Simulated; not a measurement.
# Re4Sr2As4, LDA: a self-consistent calculation at fixed positions

Program: an electronic-structure code (development build), plane waves with its own PAW datasets. The cell is a known structure type with other elements put in, at an estimated volume. It was generated, and needn't be a real material.

## Input

Lengths are in Å, energies in eV and positions fractional. Keys for the starting density, mixing and convergence are left out.

```yaml
crystal:
  lattice:
    - [1.979093, 3.427887, 0.0]
    - [-1.979093, 3.427887, 0.0]
    - [0.0, 0.0, 16.977582]
  atoms:
    - { symbol: Re, position: [0.33333, 0.33334, 0.1736] }
    - { symbol: Re, position: [0.66667, 0.66666, 0.6736] }
    - { symbol: Re, position: [0.33333, 0.33334, 0.3264] }
    - { symbol: Re, position: [0.66667, 0.66666, 0.8264] }
    - { symbol: Sr, position: [0.0, 0.0, 0.0] }
    - { symbol: Sr, position: [0.0, 0.0, 0.5] }
    - { symbol: As, position: [0.33333, 0.33334, 0.60916] }
    - { symbol: As, position: [0.66667, 0.66666, 0.10916] }
    - { symbol: As, position: [0.33333, 0.33334, 0.89084] }
    - { symbol: As, position: [0.66667, 0.66666, 0.39084] }
kpoints:
  mp_grid: { grid: [5, 5, 1], shift: [0.0, 0.0, 0.5] }
magnetization:
  spin_polarized: false
scf:
  occupations: { method: fermi_dirac }
  lower_state_search: "off"
hamiltonian:
  pseudopotentials: { kind: paw }
  xc: lda
basis:
  ecutwfc: 420
```

## Result

- Free energy: -68409.6160 eV per cell, -6840.9616 eV per atom (its zero depends on the PAW datasets)
- Energy extrapolated to zero smearing: -68409.4450 eV per cell
- Valence electrons: 140
- k-points at the start of the run: 5
- Spin: not polarised

Electrons near each atom are the smooth valence density's integral over a sphere (radii in Å: Re 1.40, Sr 1.40, As 1.40). The spheres may overlap, only waves up to 11 Å⁻¹ are summed, and the values aren't ionic charges.

| Atom | Electrons |
|---|---|
| Re 1 | 13.49 |
| Re 2 | 13.49 |
| Re 3 | 13.49 |
| Re 4 | 13.49 |
| Sr 5 | 8.20 |
| Sr 6 | 8.20 |
| As 7 | 14.39 |
| As 8 | 14.39 |
| As 9 | 14.39 |
| As 10 | 14.39 |

Long-wave Fourier components of the smooth valence density, as its integral over the cell times exp(-iG·r), in electrons:

| h k l | d, Å | Re | Im |
|---|---|---|---|
| 0 0 2 | 8.489 | -2.87 | 0.00 |
| 0 0 4 | 4.244 | -46.4 | 0.00 |
| 0 1 0 | 3.428 | -29.7 | 0.00 |
| 1 0 0 | 3.428 | -29.7 | 0.00 |
| 1 1 0 | 3.428 | -29.7 | 0.00 |
| 0 1 1 | 3.360 | -4.40 | 0.00 |
| 0 1 -1 | 3.360 | 4.40 | 0.00 |
| 1 0 1 | 3.360 | -4.40 | 0.00 |
| 1 0 -1 | 3.360 | 4.40 | 0.00 |
| 1 1 1 | 3.360 | 4.40 | 0.00 |
| 1 1 -1 | 3.360 | -4.40 | 0.00 |
| 0 1 2 | 3.179 | 15.7 | 0.00 |
| 0 1 -2 | 3.179 | 15.7 | 0.00 |
| 1 0 2 | 3.179 | 15.7 | 0.00 |

This state isn't known to be the ground state.
